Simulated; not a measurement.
# Tl4Sr2, PBE with spin-orbit coupling: a self-consistent calculation at fixed positions

Program: an electronic-structure code (development build), plane waves with its own PAW datasets. The cell matches entry 1527561 of the Crystallography Open Database, at 0.976 times its volume per atom.

## Input

Lengths are in Å, energies in eV and positions fractional. Keys for the starting density, mixing and convergence are left out.

```yaml
crystal:
  lattice:
    - [2.516881, 4.359363, 0.0]
    - [-2.516881, 4.359363, 0.0]
    - [0.0, 0.0, 8.151837]
  atoms:
    - { symbol: Tl, position: [0.3333, 0.3334, 0.452] }
    - { symbol: Tl, position: [0.6666, 0.6667, 0.952] }
    - { symbol: Tl, position: [0.3333, 0.3334, 0.048] }
    - { symbol: Tl, position: [0.6667, 0.6667, 0.548] }
    - { symbol: Sr, position: [0.0, 0.0, 0.25] }
    - { symbol: Sr, position: [0.0, 0.0, 0.75] }
kpoints:
  mp_grid: { grid: [4, 4, 3], shift: [0.0, 0.0, 0.5] }
magnetization:
  noncollinear: true
  spin_orbit: true
scf:
  occupations: { method: fermi_dirac }
hamiltonian:
  pseudopotentials: { kind: paw_fr }
  xc: pbe
basis:
  ecutwfc: 420
```

## Result

- Free energy: -53011.7297 eV per cell, -8835.2883 eV per atom (its zero depends on the PAW datasets)
- Energy extrapolated to zero smearing: -53011.7025 eV per cell
- Valence electrons: 72
- k-points at the start of the run: 17
- Spin: spinor wavefunctions, with every site's spin moment under 0.01 μB

Electrons near each atom are the smooth valence density's integral over a sphere (radii in Å: Tl 1.40, Sr 1.40). The spheres may overlap, only waves up to 11 Å⁻¹ are summed, and the values aren't ionic charges.

| Atom | Electrons |
|---|---|
| Tl 1 | 11.41 |
| Tl 2 | 11.41 |
| Tl 3 | 11.41 |
| Tl 4 | 11.41 |
| Sr 5 | 8.04 |
| Sr 6 | 8.04 |

Long-wave Fourier components of the smooth valence density, as its integral over the cell times exp(-iG·r), in electrons:

| h k l | d, Å | Re | Im |
|---|---|---|---|
| 0 1 0 | 4.359 | -5.92 | 0.01 |
| 1 0 0 | 4.359 | -5.92 | 0.00 |
| 1 1 0 | 4.359 | -5.92 | 0.00 |
| 0 0 2 | 4.076 | 17.4 | 0.00 |
| 0 1 1 | 3.844 | -8.97 | 0.00 |
| 0 1 -1 | 3.844 | 8.97 | 0.00 |
| 1 0 1 | 3.844 | -8.98 | 0.00 |
| 1 0 -1 | 3.844 | 8.97 | 0.00 |
| 1 1 1 | 3.844 | 8.98 | 0.00 |
| 1 1 -1 | 3.844 | -8.97 | 0.00 |
| 0 1 2 | 2.977 | -20.4 | 0.00 |
| 0 1 -2 | 2.977 | -20.4 | 0.00 |
| 1 0 2 | 2.977 | -20.4 | 0.00 |
| 1 0 -2 | 2.977 | -20.4 | 0.00 |

This state isn't known to be the ground state.
